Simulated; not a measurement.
# F6KRb2Bi, a composed functional: a self-consistent calculation at fixed positions

Program: an electronic-structure code (development build), plane waves with its own PAW datasets. The cell is disordered. It was generated, and needn't be a real material.

## Input

Lengths are in Å, energies in eV and positions fractional. Keys for the starting density, mixing and convergence are left out.

```yaml
crystal:
  lattice:
    - [5.857515, -0.165785, 0.613602]
    - [-1.373235, 6.180888, 0.16279]
    - [0.440584, -0.966061, 5.975537]
  atoms:
    - { symbol: F, position: [0.495194, 0.048966, 0.910107] }
    - { symbol: F, position: [0.303249, 0.05722, 0.720268] }
    - { symbol: F, position: [0.959653, 0.238014, 0.005892] }
    - { symbol: F, position: [0.218386, 0.940589, 0.071296] }
    - { symbol: F, position: [0.344096, 0.811001, 0.417354] }
    - { symbol: F, position: [0.224869, 0.187763, 0.515793] }
    - { symbol: K, position: [0.379778, 0.410608, 0.149344] }
    - { symbol: Rb, position: [0.771428, 0.233258, 0.46887] }
    - { symbol: Rb, position: [0.842147, 0.800979, 0.817316] }
    - { symbol: Bi, position: [0.29841, 0.554096, 0.685106] }
kpoints:
  mp_grid: { grid: [3, 3, 3], shift: [0.0, 0.5, 0.5] }
magnetization:
  spin_polarized: false
scf:
  occupations: { method: fermi_dirac }
  lower_state_search: "off"
hamiltonian:
  pseudopotentials: { kind: paw }
  xc: { exchange: { b88: 0.62, rpw86: 0.38 }, correlation: lyp }
basis:
  ecutwfc: 420
```

## Result

- Free energy: -25440.0474 eV per cell, -2544.0047 eV per atom (its zero depends on the PAW datasets)
- Energy extrapolated to zero smearing: -25439.9088 eV per cell
- Valence electrons: 84
- k-points at the start of the run: 14
- Spin: not polarised

Electrons near each atom are the smooth valence density's integral over a sphere (radii in Å: F 0.96, K 1.40, Rb 1.40, Bi 1.40). The spheres may overlap, only waves up to 11 Å⁻¹ are summed, and the values aren't ionic charges.

| Atom | Electrons |
|---|---|
| F 1 | 6.57 |
| F 2 | 6.56 |
| F 3 | 6.62 |
| F 4 | 6.57 |
| F 5 | 6.59 |
| F 6 | 6.61 |
| K 7 | 7.85 |
| Rb 8 | 7.45 |
| Rb 9 | 7.47 |
| Bi 10 | 12.65 |

Long-wave Fourier components of the smooth valence density, as its integral over the cell times exp(-iG·r), in electrons:

| h k l | d, Å | Re | Im |
|---|---|---|---|
| 0 1 0 | 6.112 | 9.48 | -8.82 |
| 0 0 1 | 5.936 | 0.32 | 14.6 |
| 1 0 0 | 5.654 | -7.68 | -27.2 |
| 1 -1 0 | 4.698 | -2.15 | 3.69 |
| 0 1 -1 | 4.508 | 11.4 | -2.22 |
| 1 0 1 | 4.441 | 7.00 | 4.84 |
| 1 -1 1 | 4.123 | 2.49 | -2.80 |
| 0 1 1 | 4.046 | 1.61 | 1.69 |
| 1 0 -1 | 3.818 | 0.45 | 6.01 |
| 1 1 0 | 3.759 | 3.33 | -4.61 |
| 1 -1 -1 | 3.360 | 3.33 | -5.63 |
| 1 1 1 | 3.225 | -10.3 | -8.44 |
| 1 1 -1 | 3.128 | 2.25 | 11.1 |
| 0 2 0 | 3.056 | -0.05 | -2.73 |

This state isn't known to be the ground state.
